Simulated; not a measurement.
# Mo2Sn2B2, r2SCAN0: a self-consistent calculation at fixed positions

Program: an electronic-structure code (development build), plane waves with its own PAW datasets. The cell is a known structure type with other elements put in, at an estimated volume. It was generated, and needn't be a real material.

## Input

Lengths are in Å, energies in eV and positions fractional. Keys for the starting density, mixing and convergence are left out.

```yaml
crystal:
  lattice:
    - [3.541543, 0.0, 0.0]
    - [1.770771, -7.709912, 0.0]
    - [0.0, 0.0, -3.420257]
  atoms:
    - { symbol: Mo, position: [0.0891, 0.8218, 0.75] }
    - { symbol: Mo, position: [0.9109, 0.1782, 0.25] }
    - { symbol: Sn, position: [0.304, 0.392, 0.75] }
    - { symbol: Sn, position: [0.696, 0.608, 0.25] }
    - { symbol: B, position: [0.465, 0.07, 0.75] }
    - { symbol: B, position: [0.535, 0.93, 0.25] }
kpoints:
  mp_grid: { grid: [3, 1, 3], shift: [0, 0, 0] }
magnetization:
  spin_polarized: false
scf:
  occupations: { method: cold, width: 0.2343 }
hamiltonian:
  pseudopotentials: { kind: paw }
  xc: r2scan0
basis:
  ecutwfc: 500
```

## Result

The hybrid ran on the mesh above. Its free energy and density were then corrected to a 5×3×5 mesh, by adding the change that an r2SCAN run showed between the two meshes.

- Free energy: -22319.9478 eV per cell, -3719.9913 eV per atom (its zero depends on the PAW datasets)
- Valence electrons: 62
- k-points at the start of the run: 4
- Spin: not polarised

Electrons near each atom are the smooth valence density's integral over a sphere (radii in Å: Mo 1.40, Sn 1.40, B 1.15). The spheres may overlap, only waves up to 11 Å⁻¹ are summed, and the values aren't ionic charges.

| Atom | Electrons |
|---|---|
| Mo 1 | 12.44 |
| Mo 2 | 12.44 |
| Sn 3 | 12.40 |
| Sn 4 | 12.40 |
| B 5 | 2.63 |
| B 6 | 2.63 |

Long-wave Fourier components of the smooth valence density, as its integral over the cell times exp(-iG·r), in electrons:

| h k l | d, Å | Re | Im |
|---|---|---|---|
| 0 1 0 | 7.710 | -3.89 | 0.00 |
| 0 2 0 | 3.855 | -5.38 | 0.00 |
| 1 1 0 | 3.452 | 5.71 | 0.00 |
| 1 0 0 | 3.452 | 5.71 | 0.00 |
| 0 1 1 | 3.126 | -2.57 | 0.00 |
| 0 1 -1 | 3.126 | 2.57 | 0.00 |
| 1 2 0 | 2.916 | 9.93 | 0.00 |
| 1 -1 0 | 2.916 | 9.94 | 0.00 |
| 0 3 0 | 2.570 | -5.64 | 0.00 |
| 0 2 1 | 2.558 | -22.1 | 0.00 |
| 0 2 -1 | 2.558 | 22.1 | 0.00 |
| 1 0 1 | 2.429 | 19.1 | 0.00 |
| 1 0 -1 | 2.429 | -19.1 | 0.00 |
| 1 1 1 | 2.429 | -19.1 | 0.00 |

This state isn't known to be the ground state.
